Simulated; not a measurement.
# Cu8Ni8Sb16Au, r2SCAN: a self-consistent calculation at fixed positions

Program: an electronic-structure code (development build), plane waves with its own PAW datasets. The cell is a crystal's, with a point defect. It was generated, and needn't be a real material.

## Input

Lengths are in Å, energies in eV and positions fractional. Keys for the starting density, mixing and convergence are left out.

```yaml
crystal:
  lattice:
    - [5.998096, 3.437082, -0.00087]
    - [-3.995323, 6.86826, -0.135765]
    - [2.082658, -3.583898, 10.853102]
  atoms:
    - { symbol: Cu, position: [0.005027, 0.002393, 0.999593] }
    - { symbol: Cu, position: [0.993051, 0.500434, 0.996718] }
    - { symbol: Cu, position: [0.496212, 0.000833, 0.505083] }
    - { symbol: Cu, position: [0.497735, 0.25301, 0.001691] }
    - { symbol: Cu, position: [0.499468, 0.495298, 0.494497] }
    - { symbol: Cu, position: [0.492177, 0.748469, 0.003014] }
    - { symbol: Cu, position: [0.001738, 0.257837, 0.496117] }
    - { symbol: Cu, position: [0.99322, 0.749722, 0.494684] }
    - { symbol: Ni, position: [0.497039, 0.371302, 0.250638] }
    - { symbol: Ni, position: [0.500705, 0.874239, 0.249394] }
    - { symbol: Ni, position: [0.994959, 0.128984, 0.253978] }
    - { symbol: Ni, position: [0.995496, 0.370337, 0.752893] }
    - { symbol: Ni, position: [0.00693, 0.625559, 0.248777] }
    - { symbol: Ni, position: [0.999974, 0.869908, 0.750909] }
    - { symbol: Ni, position: [0.510138, 0.133721, 0.750864] }
    - { symbol: Ni, position: [0.500916, 0.629866, 0.749486] }
    - { symbol: Sb, position: [0.174411, 0.322226, 0.133537] }
    - { symbol: Sb, position: [0.167472, 0.81775, 0.130993] }
    - { symbol: Sb, position: [0.669069, 0.065438, 0.13393] }
    - { symbol: Sb, position: [0.667514, 0.315831, 0.63579] }
    - { symbol: Sb, position: [0.673554, 0.561602, 0.130497] }
    - { symbol: Sb, position: [0.659124, 0.813628, 0.632711] }
    - { symbol: Sb, position: [0.169124, 0.070554, 0.633473] }
    - { symbol: Sb, position: [0.164612, 0.564016, 0.634936] }
    - { symbol: Sb, position: [0.843025, 0.42518, 0.358328] }
    - { symbol: Sb, position: [0.831792, 0.932594, 0.361184] }
    - { symbol: Sb, position: [0.333346, 0.180398, 0.364849] }
    - { symbol: Sb, position: [0.335754, 0.424933, 0.861076] }
    - { symbol: Sb, position: [0.342889, 0.685364, 0.364098] }
    - { symbol: Sb, position: [0.331573, 0.938715, 0.86605] }
    - { symbol: Sb, position: [0.834975, 0.184491, 0.864173] }
    - { symbol: Sb, position: [0.832437, 0.681845, 0.865464] }
    - { symbol: Au, position: [0.865271, 0.536721, 0.611188] }
kpoints:
  mp_grid: { grid: [3, 3, 2], shift: [0.0, 0.0, 0.0] }
magnetization:
  spin_polarized: false
scf:
  occupations: { method: fermi_dirac }
  lower_state_search: "off"
hamiltonian:
  pseudopotentials: { kind: paw }
  xc: r2scan
basis:
  ecutwfc: 500
```

## Result

- Free energy: -216958.2514 eV per cell, -6574.4925 eV per atom (its zero depends on the PAW datasets)
- Energy extrapolated to zero smearing: -216958.0776 eV per cell
- Valence electrons: 555
- k-points at the start of the run: 10
- Spin: not polarised

Electrons near each atom are the smooth valence density's integral over a sphere (radii in Å: Cu 1.40, Ni 1.38, Sb 1.40, Au 1.40). The spheres may overlap, only waves up to 11 Å⁻¹ are summed, and the values aren't ionic charges.

| Atom | Electrons |
|---|---|
| Cu 1 | 18.60 |
| Cu 2 | 18.64 |
| Cu 3 | 18.63 |
| Cu 4 | 18.63 |
| Cu 5 | 18.63 |
| Cu 6 | 18.58 |
| Cu 7 | 18.91 |
| Cu 8 | 18.62 |
| Ni 9 | 17.86 |
| Ni 10 | 17.86 |
| Ni 11 | 17.91 |
| Ni 12 | 17.99 |
| Ni 13 | 17.86 |
| Ni 14 | 17.88 |
| Ni 15 | 17.92 |
| Ni 16 | 17.86 |
| Sb 17 | 13.20 |
| Sb 18 | 13.20 |
| Sb 19 | 13.20 |
| Sb 20 | 13.50 |
| Sb 21 | 13.20 |
| Sb 22 | 13.34 |
| Sb 23 | 13.17 |
| Sb 24 | 13.90 |
| Sb 25 | 13.29 |
| Sb 26 | 13.20 |
| Sb 27 | 13.21 |
| Sb 28 | 13.19 |
| Sb 29 | 13.21 |
| Sb 30 | 13.19 |
| Sb 31 | 13.22 |
| Sb 32 | 13.26 |
| Au 33 | 19.01 |

Long-wave Fourier components of the smooth valence density, as the integral over the cell of the density times exp(-iG·r), in electrons:

| h k l | d, Å | Re | Im |
|---|---|---|---|
| 0 0 1 | 10.781 | -12.6 | 10.4 |
| 0 1 -1 | 7.534 | 14.1 | 8.35 |
| 0 1 0 | 7.374 | -18.6 | 0.29 |
| 1 0 0 | 6.913 | 10.8 | 13.0 |
| 1 0 -1 | 5.820 | 1.72 | -16.0 |
| 1 0 1 | 5.818 | -16.6 | -3.19 |
| 0 1 -2 | 5.419 | -8.58 | -12.4 |
| 0 0 2 | 5.390 | -14.7 | -13.1 |
| 0 1 1 | 5.244 | 9.95 | -12.1 |
| 1 -1 1 | 5.109 | 16.5 | 2.52 |
| 1 1 -1 | 5.078 | 5.67 | 15.5 |
| 1 -1 0 | 5.059 | -9.56 | -14.6 |
| 1 1 0 | 5.028 | -14.1 | -10.0 |
| 1 -1 2 | 4.273 | -12.1 | 3.45 |

This state isn't known to be the ground state. Spin polarisation was switched off, and a magnetic state may lie much lower.
